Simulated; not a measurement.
# Si6Ni6Dy2, r2SCAN: a self-consistent calculation at fixed positions

Program: an electronic-structure code (development build), plane waves with its own PAW datasets. The cell is a known structure type with other elements put in, at an estimated volume. It was generated, and needn't be a real material.

## Input

Lengths are in Å, energies in eV and positions fractional. Keys for the starting density, mixing and convergence are left out.

```yaml
crystal:
  lattice:
    - [0.0, 3.927578, 0.0]
    - [3.927578, 0.0, 0.0]
    - [1.963789, 1.963789, -12.140921]
  atoms:
    - { symbol: Si, position: [0.0, 0.0, 0.0] }
    - { symbol: Ni, position: [0.5553, 0.0553, 0.8894] }
    - { symbol: Ni, position: [0.0553, 0.5553, 0.8894] }
    - { symbol: Ni, position: [0.4447, 0.9447, 0.1106] }
    - { symbol: Ni, position: [0.9447, 0.4447, 0.1106] }
    - { symbol: Si, position: [0.75, 0.25, 0.5] }
    - { symbol: Si, position: [0.25, 0.75, 0.5] }
    - { symbol: Si, position: [0.1063, 0.1063, 0.7874] }
    - { symbol: Si, position: [0.8937, 0.8937, 0.2126] }
    - { symbol: Ni, position: [0.1999, 0.1999, 0.6002] }
    - { symbol: Ni, position: [0.8001, 0.8001, 0.3998] }
    - { symbol: Dy, position: [0.3465, 0.3465, 0.307] }
    - { symbol: Dy, position: [0.6535, 0.6535, 0.693] }
    - { symbol: Si, position: [0.5, 0.5, 0.0] }
kpoints:
  mp_grid: { grid: [5, 5, 2], shift: [0.5, 0.5, 0.5] }
magnetization:
  spin_polarized: false
scf:
  occupations: { method: fermi_dirac }
  lower_state_search: standard
hamiltonian:
  pseudopotentials: { kind: paw }
  xc: r2scan
basis:
  ecutwfc: 500
```

## Result

- Free energy: -60143.1370 eV per cell, -4295.9384 eV per atom (its zero depends on the PAW datasets)
- Energy extrapolated to zero smearing: -60142.8158 eV per cell
- Valence electrons: 172
- k-points at the start of the run: 15
- Spin: not polarised

Electrons near each atom are the smooth valence density's integral over a sphere (radii in Å: Si 1.40, Ni 1.38, Dy 1.40). The spheres may overlap, only waves up to 11 Å⁻¹ are summed, and the values aren't ionic charges.

| Atom | Electrons |
|---|---|
| Si 1 | 4.01 |
| Ni 2 | 18.25 |
| Ni 3 | 18.25 |
| Ni 4 | 18.25 |
| Ni 5 | 18.25 |
| Si 6 | 3.74 |
| Si 7 | 3.74 |
| Si 8 | 3.90 |
| Si 9 | 3.90 |
| Ni 10 | 18.31 |
| Ni 11 | 18.31 |
| Dy 12 | 17.93 |
| Dy 13 | 17.93 |
| Si 14 | 3.83 |

Long-wave Fourier components of the smooth valence density, as its integral over the cell times exp(-iG·r), in electrons:

| h k l | d, Å | Re | Im |
|---|---|---|---|
| 0 0 1 | 12.141 | 13.9 | 0.00 |
| 0 0 2 | 6.071 | 2.30 | 0.00 |
| 0 0 3 | 4.047 | 3.33 | 0.00 |
| 0 1 0 | 3.877 | -4.47 | 0.00 |
| 0 1 1 | 3.877 | -4.45 | 0.00 |
| 1 0 0 | 3.877 | -4.47 | 0.00 |
| 1 0 1 | 3.877 | -4.45 | 0.00 |
| 0 1 2 | 3.534 | 2.02 | 0.00 |
| 0 1 -1 | 3.534 | 2.01 | 0.00 |
| 1 0 2 | 3.534 | 2.02 | 0.00 |
| 1 0 -1 | 3.534 | 2.01 | 0.00 |
| 0 1 -2 | 3.054 | 22.5 | 0.00 |
| 1 0 -2 | 3.054 | 22.5 | 0.00 |
| 0 1 3 | 3.054 | 22.5 | 0.00 |

This state isn't known to be the ground state.
